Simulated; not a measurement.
# O4Li2V2, r2SCAN +U: a self-consistent calculation at fixed positions

Program: an electronic-structure code (development build), plane waves with its own PAW datasets. The cell is a known structure type with other elements put in, at an estimated volume. It was generated, and needn't be a real material.

## Input

Lengths are in Å, energies in eV and positions fractional. Keys for the starting density, mixing and convergence are left out.

```yaml
crystal:
  lattice:
    - [3.84156751, 4.88963706, 0.0]
    - [1.28096978, -4.88963706, 0.0]
    - [1.27925454, -0.03128865, 2.96097747]
  atoms:
    - { symbol: O, position: [0.3275, 0.0975, 0.92] }
    - { symbol: O, position: [0.8275, 0.5975, 0.92] }
    - { symbol: O, position: [0.1725, 0.4025, 0.08] }
    - { symbol: O, position: [0.6725, 0.9025, 0.08] }
    - { symbol: Li, position: [0.25, 0.75, 0.5] }
    - { symbol: Li, position: [0.75, 0.25, 0.5] }
    - { symbol: V, position: [0.0, 0.0, 0.0], spin: 2.0 }
    - { symbol: V, position: [0.5, 0.5, 0.0], spin: -2.0 }
kpoints:
  mp_grid: { grid: [4, 5, 6], shift: [0.5, 0.0, 0.0] }
magnetization:
  spin_polarized: true
scf:
  occupations: { method: fermi_dirac }
hamiltonian:
  pseudopotentials: { kind: paw }
  xc: r2scan
  hubbard: { projectors: atomic, sites: [{ species: V, l: d, u_eff: 1.43 }] }
basis:
  ecutwfc: 500
```

## Result

- Free energy: -8519.0421 eV per cell, -1064.8803 eV per atom (its zero depends on the PAW datasets)
- Energy extrapolated to zero smearing: -8519.0334 eV per cell
- Valence electrons: 56
- k-points at the start of the run: 60
- Spin: collinear
- Total spin moment of the cell: about 0.0 μB

Electrons near each atom are the smooth valence density's integral over a sphere (radii in Å: O 0.95, Li 1.40, V 1.40). The spheres may overlap, only waves up to 11 Å⁻¹ are summed, and the values aren't ionic charges. The spin moments are the program's own, from other spheres that don't overlap.

| Atom | Electrons | Spin moment, μB |
|---|---|---|
| O 1 | 5.98 | -0.02 |
| O 2 | 5.98 | 0.02 |
| O 3 | 5.98 | 0.02 |
| O 4 | 5.98 | -0.02 |
| Li 5 | 3.01 | 0.00 |
| Li 6 | 3.01 | 0.00 |
| V 7 | 15.06 | 1.02 |
| V 8 | 15.06 | -1.02 |

Long-wave Fourier components of the smooth valence density, as its integral over the cell times exp(-iG·r), in electrons:

| h k l | d, Å | Re | Im |
|---|---|---|---|
| 1 -1 0 | 4.889 | 19.3 | 0.00 |
| 0 0 1 | 2.961 | 28.6 | 0.00 |
| 1 -1 -1 | 2.545 | 12.0 | 0.00 |
| 1 -1 1 | 2.521 | 27.2 | 0.00 |
| 2 -2 0 | 2.445 | 2.30 | 0.00 |
| 2 0 0 | 2.288 | 1.96 | 0.00 |
| 1 1 1 | 2.288 | 1.96 | 0.00 |
| 1 1 0 | 2.284 | 3.69 | 0.00 |
| 2 0 1 | 2.283 | 3.68 | 0.00 |
| 3 -1 0 | 1.911 | 22.5 | 0.00 |
| 0 2 1 | 1.910 | 22.5 | 0.00 |
| 0 2 0 | 1.903 | 11.8 | 0.00 |
| 3 -1 1 | 1.903 | 11.8 | 0.00 |
| 2 -2 -1 | 1.895 | -3.21 | 0.00 |

This state isn't known to be the ground state.
